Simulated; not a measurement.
# Y2Zn2, PBE: a self-consistent calculation at fixed positions

Program: an electronic-structure code (development build), plane waves with its own PAW datasets. The cell is strained, with displaced atoms. It was generated, and needn't be a real material.

## Input

Lengths are in Å, energies in eV and positions fractional. Keys for the starting density, mixing and convergence are left out.

```yaml
crystal:
  lattice:
    - [3.629048, 0.043913, -3.629663]
    - [0.051324, 3.662638, 0.007411]
    - [3.567386, 0.058735, 3.568001]
  atoms:
    - { symbol: "Y", position: [0.988753, 0.004118, 0.993961] }
    - { symbol: "Y", position: [0.496714, 0.969027, 0.506919] }
    - { symbol: Zn, position: [0.994062, 0.506007, 0.509101] }
    - { symbol: Zn, position: [0.501316, 0.505455, 0.010234] }
kpoints:
  mp_grid: { grid: [4, 5, 4], shift: [0.5, 0.5, 0.5] }
magnetization:
  spin_polarized: false
scf:
  occupations: { method: gaussian, width: 0.0204 }
  lower_state_search: "off"
hamiltonian:
  pseudopotentials: { kind: paw }
  xc: pbe
basis:
  ecutwfc: 420
```

## Result

- Free energy: -14336.7953 eV per cell, -3584.1988 eV per atom (its zero depends on the PAW datasets)
- Energy extrapolated to zero smearing: -14336.7944 eV per cell
- Valence electrons: 46
- k-points at the start of the run: 40
- Spin: not polarised

Electrons near each atom are the smooth valence density's integral over a sphere (radii in Å: Y 1.40, Zn 1.40). The spheres may overlap, only waves up to 11 Å⁻¹ are summed, and the values aren't ionic charges.

| Atom | Electrons |
|---|---|
| Y 1 | 8.86 |
| Y 2 | 8.86 |
| Zn 3 | 11.19 |
| Zn 4 | 11.19 |

Long-wave Fourier components of the smooth valence density, as its integral over the cell times exp(-iG·r), in electrons:

| h k l | d, Å | Re | Im |
|---|---|---|---|
| 1 0 0 | 5.132 | -0.03 | 0.89 |
| 0 0 1 | 5.045 | 0.00 | 0.59 |
| 0 1 0 | 3.662 | -6.04 | 1.76 |
| 1 0 -1 | 3.598 | -5.99 | -0.79 |
| 1 0 1 | 3.597 | -6.05 | 1.41 |
| 1 1 0 | 3.005 | 0.11 | -1.23 |
| 0 1 1 | 2.996 | 0.06 | -0.69 |
| 1 -1 0 | 2.957 | 0.07 | 0.96 |
| 0 1 -1 | 2.931 | 0.13 | -1.59 |
| 1 1 1 | 2.603 | 24.0 | -0.18 |
| 1 -1 -1 | 2.572 | 23.7 | 1.40 |
| 2 0 0 | 2.566 | 23.8 | 1.22 |
| 1 1 -1 | 2.561 | 23.6 | 1.71 |
| 1 -1 1 | 2.530 | 23.4 | -0.49 |

This state isn't known to be the ground state.
